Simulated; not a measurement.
# Sn2Ca2N2, PBEsol: a self-consistent calculation at fixed positions

Program: an electronic-structure code (development build), plane waves with its own PAW datasets. The cell is a known structure type with other elements put in, at an estimated volume. It was generated, and needn't be a real material.

## Input

Lengths are in Å, energies in eV and positions fractional. Keys for the starting density, mixing and convergence are left out.

```yaml
crystal:
  lattice:
    - [1.703004, 2.949686, 0.0]
    - [-1.703004, 2.949686, 0.0]
    - [0.0, 0.0, 11.138506]
  atoms:
    - { symbol: Sn, position: [0.0, 0.0, 4.0e-05] }
    - { symbol: Sn, position: [0.0, 0.0, 0.50004] }
    - { symbol: Ca, position: [0.3333, 0.3334, 0.2466] }
    - { symbol: Ca, position: [0.6666, 0.6667, 0.7466] }
    - { symbol: "N", position: [0.6667, 0.6666, 0.098] }
    - { symbol: "N", position: [0.3334, 0.3333, 0.598] }
kpoints:
  mp_grid: { grid: [6, 6, 2], shift: [0.0, 0.0, 0.0] }
magnetization:
  spin_polarized: false
scf:
  occupations: { method: gaussian, width: 0.2329 }
  lower_state_search: "off"
hamiltonian:
  pseudopotentials: { kind: paw }
  xc: pbesol
basis:
  ecutwfc: 420
```

## Result

- Free energy: -16245.7217 eV per cell, -2707.6203 eV per atom (its zero depends on the PAW datasets)
- Energy extrapolated to zero smearing: -16245.6525 eV per cell
- Valence electrons: 58
- k-points at the start of the run: 26
- Spin: not polarised

Electrons near each atom are the smooth valence density's integral over a sphere (radii in Å: Sn 1.40, Ca 1.40, N 1.02). The spheres may overlap, only waves up to 11 Å⁻¹ are summed, and the values aren't ionic charges.

| Atom | Electrons |
|---|---|
| Sn 1 | 12.34 |
| Sn 2 | 12.34 |
| Ca 3 | 8.55 |
| Ca 4 | 8.55 |
| N 5 | 4.76 |
| N 6 | 4.76 |

Long-wave Fourier components of the smooth valence density, as its integral over the cell times exp(-iG·r), in electrons:

| h k l | d, Å | Re | Im |
|---|---|---|---|
| 0 0 2 | 5.569 | 10.1 | -9.07 |
| 0 1 0 | 2.950 | 7.07 | 0.00 |
| 1 0 0 | 2.950 | 7.07 | 0.00 |
| 1 1 0 | 2.950 | 7.07 | 0.00 |
| 0 1 1 | 2.851 | -5.92 | 4.41 |
| 0 1 -1 | 2.851 | 5.92 | 4.40 |
| 1 0 1 | 2.851 | -5.92 | 4.40 |
| 1 0 -1 | 2.851 | 5.92 | 4.41 |
| 1 1 1 | 2.851 | 5.92 | -4.41 |
| 1 1 -1 | 2.851 | -5.92 | -4.41 |
| 0 0 4 | 2.785 | 20.4 | -2.78 |
| 0 1 2 | 2.607 | 18.3 | 3.16 |
| 0 1 -2 | 2.607 | 18.3 | -3.16 |
| 1 0 2 | 2.607 | 18.3 | 3.16 |

This state isn't known to be the ground state.
